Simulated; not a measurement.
# SeCNi3, r2SCAN: a self-consistent calculation at fixed positions

Program: an electronic-structure code (development build), plane waves with its own PAW datasets. The cell is a known structure type with other elements put in, at an estimated volume. It was generated, and needn't be a real material.

## Input

Lengths are in Å, energies in eV and positions fractional. Keys for the starting density, mixing and convergence are left out.

```yaml
crystal:
  lattice:
    - [4.05545, 0.0, 0.0]
    - [0.0, 4.05545, 0.0]
    - [0.0, 0.0, 4.05545]
  atoms:
    - { symbol: Se, position: [0.0, 0.0, 0.0] }
    - { symbol: C, position: [0.5, 0.5, 0.5] }
    - { symbol: Ni, position: [0.0, 0.5, 0.5] }
    - { symbol: Ni, position: [0.5, 0.0, 0.5] }
    - { symbol: Ni, position: [0.5, 0.5, 0.0] }
kpoints:
  mp_grid: { grid: [5, 5, 5], shift: [0.0, 0.0, 0.0] }
magnetization:
  spin_polarized: false
scf:
  occupations: { method: fermi_dirac }
  lower_state_search: "off"
hamiltonian:
  pseudopotentials: { kind: paw }
  xc: r2scan
basis:
  ecutwfc: 500
```

## Result

- Free energy: -23263.7928 eV per cell, -4652.7586 eV per atom (its zero depends on the PAW datasets)
- Energy extrapolated to zero smearing: -23263.7473 eV per cell
- Valence electrons: 74
- k-points at the start of the run: 10
- Spin: not polarised

Electrons near each atom are the smooth valence density's integral over a sphere (radii in Å: Se 1.40, C 1.06, Ni 1.38). The spheres may overlap, only waves up to 11 Å⁻¹ are summed, and the values aren't ionic charges.

| Atom | Electrons |
|---|---|
| Se 1 | 14.71 |
| C 2 | 3.78 |
| Ni 3 | 17.48 |
| Ni 4 | 17.48 |
| Ni 5 | 17.48 |

Long-wave Fourier components of the smooth valence density, as its integral over the cell times exp(-iG·r), in electrons:

| h k l | d, Å | Re | Im |
|---|---|---|---|
| 0 0 1 | 4.056 | -5.55 | 0.00 |
| 0 1 0 | 4.056 | -5.55 | 0.00 |
| 1 0 0 | 4.056 | -5.55 | 0.00 |
| 0 1 1 | 2.868 | -0.58 | 0.00 |
| 0 1 -1 | 2.868 | -0.58 | 0.00 |
| 1 0 1 | 2.868 | -0.58 | 0.00 |
| 1 0 -1 | 2.868 | -0.58 | 0.00 |
| 1 1 0 | 2.868 | -0.58 | 0.00 |
| 1 -1 0 | 2.868 | -0.58 | 0.00 |
| 1 1 1 | 2.341 | 42.8 | 0.00 |
| 1 1 -1 | 2.341 | 42.8 | 0.00 |
| 1 -1 1 | 2.341 | 42.8 | 0.00 |
| 1 -1 -1 | 2.341 | 42.8 | 0.00 |
| 0 0 2 | 2.028 | 41.0 | 0.00 |

This state isn't known to be the ground state.
